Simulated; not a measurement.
# Bi4Ti4Sn4, PBE: a self-consistent calculation at fixed positions

Program: an electronic-structure code (development build), plane waves with its own PAW datasets. The cell is a known structure type with other elements put in, then strained and with its atoms displaced. It was generated, and needn't be a real material.

## Input

Lengths are in Å, energies in eV and positions fractional. Keys for the starting density, mixing and convergence are left out.

```yaml
crystal:
  lattice:
    - [-5.72369, -0.03395, -0.050453]
    - [2.949856, 0.019688, 9.920354]
    - [2.89229, 5.141336, 0.026621]
  atoms:
    - { symbol: Bi, position: [0.534784, 0.089431, 0.241935] }
    - { symbol: Bi, position: [0.696218, 0.386741, 0.235493] }
    - { symbol: Bi, position: [0.435199, 0.886352, 0.815061] }
    - { symbol: Bi, position: [0.307318, 0.567575, 0.781586] }
    - { symbol: Ti, position: [0.967572, 0.009517, 0.218943] }
    - { symbol: Ti, position: [0.262375, 0.489538, 0.272577] }
    - { symbol: Ti, position: [0.979553, 0.994622, 0.730859] }
    - { symbol: Ti, position: [0.732733, 0.514562, 0.707804] }
    - { symbol: Sn, position: [0.261008, 0.248088, 0.602163] }
    - { symbol: Sn, position: [0.967594, 0.277365, 0.92186] }
    - { symbol: Sn, position: [0.72745, 0.756664, 0.390173] }
    - { symbol: Sn, position: [0.025016, 0.775797, 0.083613] }
kpoints:
  mp_grid: { grid: [4, 2, 4], shift: [0.5, 0.5, 0.0] }
magnetization:
  spin_polarized: false
scf:
  occupations: { method: fermi_dirac }
  lower_state_search: "off"
hamiltonian:
  pseudopotentials: { kind: paw }
  xc: pbe
basis:
  ecutwfc: 420
```

## Result

- Free energy: -83682.4773 eV per cell, -6973.5398 eV per atom (its zero depends on the PAW datasets)
- Energy extrapolated to zero smearing: -83682.3216 eV per cell
- Valence electrons: 164
- k-points at the start of the run: 16
- Spin: not polarised

Electrons near each atom are the smooth valence density's integral over a sphere (radii in Å: Bi 1.40, Ti 1.40, Sn 1.40). The spheres may overlap, only waves up to 11 Å⁻¹ are summed, and the values aren't ionic charges.

| Atom | Electrons |
|---|---|
| Bi 1 | 12.93 |
| Bi 2 | 12.89 |
| Bi 3 | 12.91 |
| Bi 4 | 12.92 |
| Ti 5 | 10.85 |
| Ti 6 | 10.84 |
| Ti 7 | 10.80 |
| Ti 8 | 10.81 |
| Sn 9 | 12.23 |
| Sn 10 | 12.26 |
| Sn 11 | 12.27 |
| Sn 12 | 12.26 |

Long-wave Fourier components of the smooth valence density, as its integral over the cell times exp(-iG·r), in electrons:

| h k l | d, Å | Re | Im |
|---|---|---|---|
| 0 1 0 | 9.894 | -0.29 | -1.65 |
| 0 0 1 | 5.124 | 7.31 | -2.03 |
| 0 2 0 | 4.947 | 11.3 | 10.7 |
| 1 -1 -1 | 4.886 | -9.09 | -0.12 |
| 1 0 -1 | 4.849 | -5.27 | -4.29 |
| 1 -1 0 | 4.839 | 13.7 | 4.23 |
| 1 0 0 | 4.804 | 7.25 | 1.65 |
| 0 1 1 | 4.551 | 2.12 | -2.05 |
| 0 1 -1 | 4.549 | 7.90 | 7.42 |
| 1 -2 -1 | 4.026 | 9.75 | -2.43 |
| 1 -2 0 | 3.999 | -0.30 | -7.07 |
| 1 1 -1 | 3.966 | -9.70 | -1.96 |
| 1 1 0 | 3.941 | 5.57 | 1.95 |
| 0 2 1 | 3.560 | -0.50 | 9.91 |

This state isn't known to be the ground state.
